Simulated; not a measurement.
# Bi2Cd2I2Se4, PBE: a self-consistent calculation at fixed positions

Program: an electronic-structure code (development build), plane waves with its own PAW datasets. The cell matches entry 4001496 of the Crystallography Open Database, at 0.994 times its volume per atom.

## Input

Lengths are in Å, energies in eV and positions fractional. Keys for the starting density, mixing and convergence are left out.

```yaml
crystal:
  lattice:
    - [0.0, 4.18317, 0.0]
    - [6.815115, -2.091585, 0.0]
    - [0.15622, 0.0, -10.170333]
  atoms:
    - { symbol: Bi, position: [0.28679, 0.57358, 0.31286] }
    - { symbol: Bi, position: [0.71321, 0.42642, 0.68714] }
    - { symbol: Cd, position: [0.0, 0.0, 0.5] }
    - { symbol: Cd, position: [0.0, 0.0, 0.0] }
    - { symbol: I, position: [0.36088, 0.72176, 0.9234] }
    - { symbol: I, position: [0.63912, 0.27824, 0.0766] }
    - { symbol: Se, position: [0.92128, 0.84256, 0.25835] }
    - { symbol: Se, position: [0.07872, 0.15744, 0.74165] }
    - { symbol: Se, position: [0.35803, 0.71606, 0.55798] }
    - { symbol: Se, position: [0.64197, 0.28394, 0.44202] }
kpoints:
  mp_grid: { grid: [5, 3, 2], shift: [0.5, 0.5, 0.5] }
magnetization:
  spin_polarized: false
scf:
  occupations: { method: fermi_dirac }
  lower_state_search: "off"
hamiltonian:
  pseudopotentials: { kind: paw }
  xc: pbe
basis:
  ecutwfc: 420
```

## Result

- Free energy: -78208.7330 eV per cell, -7820.8733 eV per atom (its zero depends on the PAW datasets)
- Energy extrapolated to zero smearing: -78208.7330 eV per cell
- Valence electrons: 168
- k-points at the start of the run: 15
- Spin: not polarised

Electrons near each atom are the smooth valence density's integral over a sphere (radii in Å: Bi 1.40, Cd 1.40, I 1.40, Se 1.40). The spheres may overlap, only waves up to 11 Å⁻¹ are summed, and the values aren't ionic charges.

| Atom | Electrons |
|---|---|
| Bi 1 | 12.68 |
| Bi 2 | 12.68 |
| Cd 3 | 18.64 |
| Cd 4 | 18.61 |
| I 5 | 15.11 |
| I 6 | 15.11 |
| Se 7 | 15.00 |
| Se 8 | 15.00 |
| Se 9 | 14.99 |
| Se 10 | 14.99 |

Long-wave Fourier components of the smooth valence density, as its integral over the cell times exp(-iG·r), in electrons:

| h k l | d, Å | Re | Im |
|---|---|---|---|
| 0 0 1 | 10.170 | -12.5 | 0.00 |
| 0 1 0 | 6.814 | 18.0 | 0.00 |
| 0 1 1 | 5.702 | 19.1 | 0.00 |
| 0 1 -1 | 5.621 | -1.97 | 0.00 |
| 0 0 2 | 5.085 | 27.0 | 0.00 |
| 0 1 2 | 4.106 | 11.5 | 0.00 |
| 0 1 -2 | 4.046 | 35.9 | 0.00 |
| 1 0 0 | 3.999 | 17.2 | 0.00 |
| 1 -1 0 | 3.999 | 17.2 | 0.00 |
| 1 0 1 | 3.727 | 11.2 | 0.00 |
| 1 -1 -1 | 3.727 | 11.2 | 0.00 |
| 1 0 -1 | 3.716 | -8.47 | 0.00 |
| 1 -1 1 | 3.716 | -8.47 | 0.00 |
| 0 2 0 | 3.407 | -12.1 | 0.00 |

This state isn't known to be the ground state.
